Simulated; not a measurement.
# Au6Ag2, a composed functional: a self-consistent calculation at fixed positions

Program: an electronic-structure code (development build), plane waves with its own PAW datasets. The cell is a known structure type with other elements put in, then strained and with its atoms displaced. It was generated, and needn't be a real material.

## Input

Lengths are in Å, energies in eV and positions fractional. Keys for the starting density, mixing and convergence are left out.

```yaml
crystal:
  lattice:
    - [4.549809, -0.001468, -0.015956]
    - [-0.001266, 3.93041, -0.00405]
    - [-0.018551, -0.006818, 6.61056]
  atoms:
    - { symbol: Au, position: [0.992426, 0.011133, 0.002318] }
    - { symbol: Au, position: [0.004876, 0.989253, 0.501261] }
    - { symbol: Ag, position: [0.499078, 0.493199, 0.993708] }
    - { symbol: Ag, position: [0.50133, 0.50427, 0.487415] }
    - { symbol: Au, position: [0.61869, 0.008171, 0.236184] }
    - { symbol: Au, position: [0.374405, 0.010664, 0.759268] }
    - { symbol: Au, position: [0.133138, 0.496553, 0.255423] }
    - { symbol: Au, position: [0.875457, 0.498304, 0.750217] }
kpoints:
  mp_grid: { grid: [4, 5, 3], shift: [0.5, 0.5, 0.0] }
magnetization:
  spin_polarized: false
scf:
  occupations: { method: fermi_dirac }
  lower_state_search: "off"
hamiltonian:
  pseudopotentials: { kind: paw }
  xc: { exchange: { rpw86: 0.48, rpbe: 0.52 }, correlation: lda }
basis:
  ecutwfc: 420
```

## Result

- Free energy: -95053.4313 eV per cell, -11881.6789 eV per atom (its zero depends on the PAW datasets)
- Energy extrapolated to zero smearing: -95053.4016 eV per cell
- Valence electrons: 152
- k-points at the start of the run: 30
- Spin: not polarised

Electrons near each atom are the smooth valence density's integral over a sphere (radii in Å: Au 1.40, Ag 1.40). The spheres may overlap, only waves up to 11 Å⁻¹ are summed, and the values aren't ionic charges.

| Atom | Electrons |
|---|---|
| Au 1 | 18.55 |
| Au 2 | 18.41 |
| Ag 3 | 18.81 |
| Ag 4 | 18.76 |
| Au 5 | 18.45 |
| Au 6 | 18.42 |
| Au 7 | 18.46 |
| Au 8 | 18.38 |

Long-wave Fourier components of the smooth valence density, as its integral over the cell times exp(-iG·r), in electrons:

| h k l | d, Å | Re | Im |
|---|---|---|---|
| 0 0 1 | 6.610 | 1.95 | -0.75 |
| 1 0 0 | 4.550 | -1.92 | -0.74 |
| 0 1 0 | 3.930 | -1.33 | -2.40 |
| 1 0 -1 | 3.759 | -0.93 | 0.06 |
| 1 0 1 | 3.737 | -2.65 | 2.89 |
| 0 1 -1 | 3.381 | 2.17 | -3.29 |
| 0 1 1 | 3.375 | 2.36 | -2.36 |
| 0 0 2 | 3.305 | 1.66 | 2.81 |
| 1 -1 0 | 2.975 | 15.8 | -0.67 |
| 1 1 0 | 2.973 | 15.4 | 1.15 |
| 1 1 -1 | 2.717 | -30.9 | 1.59 |
| 1 -1 -1 | 2.716 | -31.4 | 1.51 |
| 1 -1 1 | 2.711 | 29.5 | 1.47 |
| 1 1 1 | 2.706 | 29.1 | -0.95 |

This state isn't known to be the ground state.
